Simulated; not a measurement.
# K2Zn2As2, a composed functional: a self-consistent calculation at fixed positions

Program: an electronic-structure code (development build), plane waves with its own PAW datasets. The cell is strained, with displaced atoms. It was generated, and needn't be a real material.

## Input

Lengths are in Å, energies in eV and positions fractional. Keys for the starting density, mixing and convergence are left out.

```yaml
crystal:
  lattice:
    - [4.179796, 0.003348, -0.027012]
    - [-2.086998, 3.595731, -0.039987]
    - [-0.065353, -0.149442, 10.125875]
  atoms:
    - { symbol: K, position: [0.99572, 0.023294, 0.988887] }
    - { symbol: K, position: [0.013101, 0.005617, 0.497262] }
    - { symbol: Zn, position: [0.329814, 0.674063, 0.736376] }
    - { symbol: Zn, position: [0.664005, 0.355723, 0.263361] }
    - { symbol: As, position: [0.370531, 0.695575, 0.249225] }
    - { symbol: As, position: [0.6492, 0.269038, 0.73247] }
kpoints:
  mp_grid: { grid: [5, 5, 2], shift: [0.0, 0.5, 0.0] }
magnetization:
  spin_polarized: false
scf:
  occupations: { method: fermi_dirac }
  lower_state_search: "off"
hamiltonian:
  pseudopotentials: { kind: paw }
  xc: { exchange: { slater: 0.47, b88: 0.53 }, correlation: pbe }
basis:
  ecutwfc: 420
```

## Result

- Free energy: -19183.5920 eV per cell, -3197.2653 eV per atom (its zero depends on the PAW datasets)
- Energy extrapolated to zero smearing: -19183.5911 eV per cell
- Valence electrons: 72
- k-points at the start of the run: 26
- Spin: not polarised

Electrons near each atom are the smooth valence density's integral over a sphere (radii in Å: K 1.40, Zn 1.40, As 1.40). The spheres may overlap, only waves up to 11 Å⁻¹ are summed, and the values aren't ionic charges.

| Atom | Electrons |
|---|---|
| K 1 | 7.82 |
| K 2 | 7.85 |
| Zn 3 | 11.52 |
| Zn 4 | 11.43 |
| As 5 | 14.18 |
| As 6 | 14.28 |

Long-wave Fourier components of the smooth valence density, as the integral over the cell of the density times exp(-iG·r), in electrons:

| h k l | d, Å | Re | Im |
|---|---|---|---|
| 0 0 1 | 10.122 | -3.51 | 0.34 |
| 0 0 2 | 5.061 | -32.1 | -1.76 |
| 1 0 0 | 3.616 | -11.9 | 0.41 |
| 1 -1 0 | 3.612 | -10.2 | 2.13 |
| 0 1 0 | 3.596 | -3.36 | -0.72 |
| 1 0 -1 | 3.433 | 2.71 | -2.04 |
| 0 1 -1 | 3.421 | -5.38 | -3.56 |
| 1 -1 1 | 3.406 | 2.83 | -2.30 |
| 1 -1 -1 | 3.398 | 0.09 | 6.61 |
| 1 0 1 | 3.377 | 0.21 | 1.28 |
| 0 0 3 | 3.374 | 7.71 | 1.45 |
| 0 1 1 | 3.357 | 6.99 | 4.59 |
| 1 0 -2 | 2.979 | 31.6 | -2.94 |
| 0 1 -2 | 2.973 | 22.9 | -2.39 |

This state isn't known to be the ground state.
